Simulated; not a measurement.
# B2Au3Lu, PBE: a self-consistent calculation at fixed positions

Program: an electronic-structure code (development build), plane waves with its own PAW datasets. The cell is a known structure type with other elements put in, at an estimated volume. It was generated, and needn't be a real material.

## Input

Lengths are in Å, energies in eV and positions fractional. Keys for the starting density, mixing and convergence are left out.

```yaml
crystal:
  lattice:
    - [5.728251, 0.0, 0.0]
    - [-2.864126, 4.960813, 0.0]
    - [0.0, 0.0, 3.217482]
  atoms:
    - { symbol: B, position: [0.3333, 0.6667, 0.0] }
    - { symbol: B, position: [0.6666, 0.3333, 0.0] }
    - { symbol: Au, position: [0.5, 0.0, 0.5] }
    - { symbol: Au, position: [0.5, 0.5, 0.5] }
    - { symbol: Au, position: [0.0, 0.5, 0.5] }
    - { symbol: Lu, position: [0.0, 0.0, 0.0] }
kpoints:
  mp_grid: { grid: [4, 4, 6], shift: [0.0, 0.0, 0.5] }
magnetization:
  spin_polarized: false
scf:
  occupations: { method: fermi_dirac }
  lower_state_search: "off"
hamiltonian:
  pseudopotentials: { kind: paw }
  xc: pbe
basis:
  ecutwfc: 420
```

## Result

- Free energy: -54490.9296 eV per cell, -9081.8216 eV per atom (its zero depends on the PAW datasets)
- Energy extrapolated to zero smearing: -54490.8800 eV per cell
- Valence electrons: 88
- k-points at the start of the run: 21
- Spin: not polarised

Electrons near each atom are the smooth valence density's integral over a sphere (radii in Å: B 1.15, Au 1.40, Lu 1.40). The spheres may overlap, only waves up to 11 Å⁻¹ are summed, and the values aren't ionic charges.

| Atom | Electrons |
|---|---|
| B 1 | 2.78 |
| B 2 | 2.78 |
| Au 3 | 18.11 |
| Au 4 | 18.11 |
| Au 5 | 18.11 |
| Lu 6 | 22.78 |

Long-wave Fourier components of the smooth valence density, as its integral over the cell times exp(-iG·r), in electrons:

| h k l | d, Å | Re | Im |
|---|---|---|---|
| 0 1 0 | 4.961 | 3.31 | 0.00 |
| 1 0 0 | 4.961 | 3.31 | 0.00 |
| 1 -1 0 | 4.961 | 3.31 | 0.00 |
| 0 0 1 | 3.217 | -16.5 | 0.00 |
| 1 1 0 | 2.864 | 7.86 | 0.00 |
| 1 -2 0 | 2.864 | 7.86 | 0.00 |
| 2 -1 0 | 2.864 | 7.86 | 0.00 |
| 0 1 1 | 2.699 | 25.4 | 0.00 |
| 0 1 -1 | 2.699 | 25.4 | 0.00 |
| 1 0 1 | 2.699 | 25.4 | 0.00 |
| 1 0 -1 | 2.699 | 25.4 | 0.00 |
| 1 -1 1 | 2.699 | 25.4 | 0.00 |
| 1 -1 -1 | 2.699 | 25.4 | 0.00 |
| 0 2 0 | 2.480 | 43.0 | 0.00 |

This state isn't known to be the ground state.
